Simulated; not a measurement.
# Zn2F4, PBE: a self-consistent calculation at fixed positions

Program: an electronic-structure code (development build), plane waves with its own PAW datasets. The cell matches entry 2103615 of the Crystallography Open Database, at 1.031 times its volume per atom.

## Input

Lengths are in Å, energies in eV and positions fractional. Keys for the starting density, mixing and convergence are left out.

```yaml
crystal:
  lattice:
    - [4.752175, 0.0, 0.0]
    - [0.0, 4.752175, 0.0]
    - [0.0, 0.0, 3.165827]
  atoms:
    - { symbol: Zn, position: [0.0, 0.0, 0.0] }
    - { symbol: Zn, position: [0.5, 0.5, 0.5] }
    - { symbol: F, position: [0.3035, 0.3035, 0.0] }
    - { symbol: F, position: [0.1965, 0.8035, 0.5] }
    - { symbol: F, position: [0.6965, 0.6965, 0.0] }
    - { symbol: F, position: [0.8035, 0.1965, 0.5] }
kpoints:
  mp_grid: { grid: [4, 4, 6], shift: [0.5, 0.5, 0.5] }
magnetization:
  spin_polarized: false
scf:
  occupations: { method: fermi_dirac }
  lower_state_search: "off"
hamiltonian:
  pseudopotentials: { kind: paw }
  xc: pbe
basis:
  ecutwfc: 420
```

## Result

- Free energy: -9874.1837 eV per cell, -1645.6973 eV per atom (its zero depends on the PAW datasets)
- Energy extrapolated to zero smearing: -9874.1837 eV per cell
- Valence electrons: 52
- k-points at the start of the run: 9
- Spin: not polarised

Electrons near each atom are the smooth valence density's integral over a sphere (radii in Å: Zn 1.40, F 0.96). The spheres may overlap, only waves up to 11 Å⁻¹ are summed, and the values aren't ionic charges.

| Atom | Electrons |
|---|---|
| Zn 1 | 11.46 |
| Zn 2 | 11.46 |
| F 3 | 6.74 |
| F 4 | 6.74 |
| F 5 | 6.74 |
| F 6 | 6.74 |

Long-wave Fourier components of the smooth valence density, as its integral over the cell times exp(-iG·r), in electrons:

| h k l | d, Å | Re | Im |
|---|---|---|---|
| 1 1 0 | 3.360 | 20.1 | 0.00 |
| 1 -1 0 | 3.360 | 20.1 | 0.00 |
| 0 1 1 | 2.635 | 8.93 | 0.00 |
| 0 1 -1 | 2.635 | 8.93 | 0.00 |
| 1 0 1 | 2.635 | 8.93 | 0.00 |
| 1 0 -1 | 2.635 | 8.93 | 0.00 |
| 0 2 0 | 2.376 | 0.06 | 0.00 |
| 2 0 0 | 2.376 | 0.06 | 0.00 |
| 1 1 1 | 2.304 | -16.3 | 0.00 |
| 1 1 -1 | 2.304 | -16.3 | 0.00 |
| 1 -1 1 | 2.304 | 16.3 | 0.00 |
| 1 -1 -1 | 2.304 | 16.3 | 0.00 |
| 1 2 0 | 2.125 | 10.0 | 0.00 |
| 1 -2 0 | 2.125 | -10.0 | 0.00 |

This state isn't known to be the ground state.
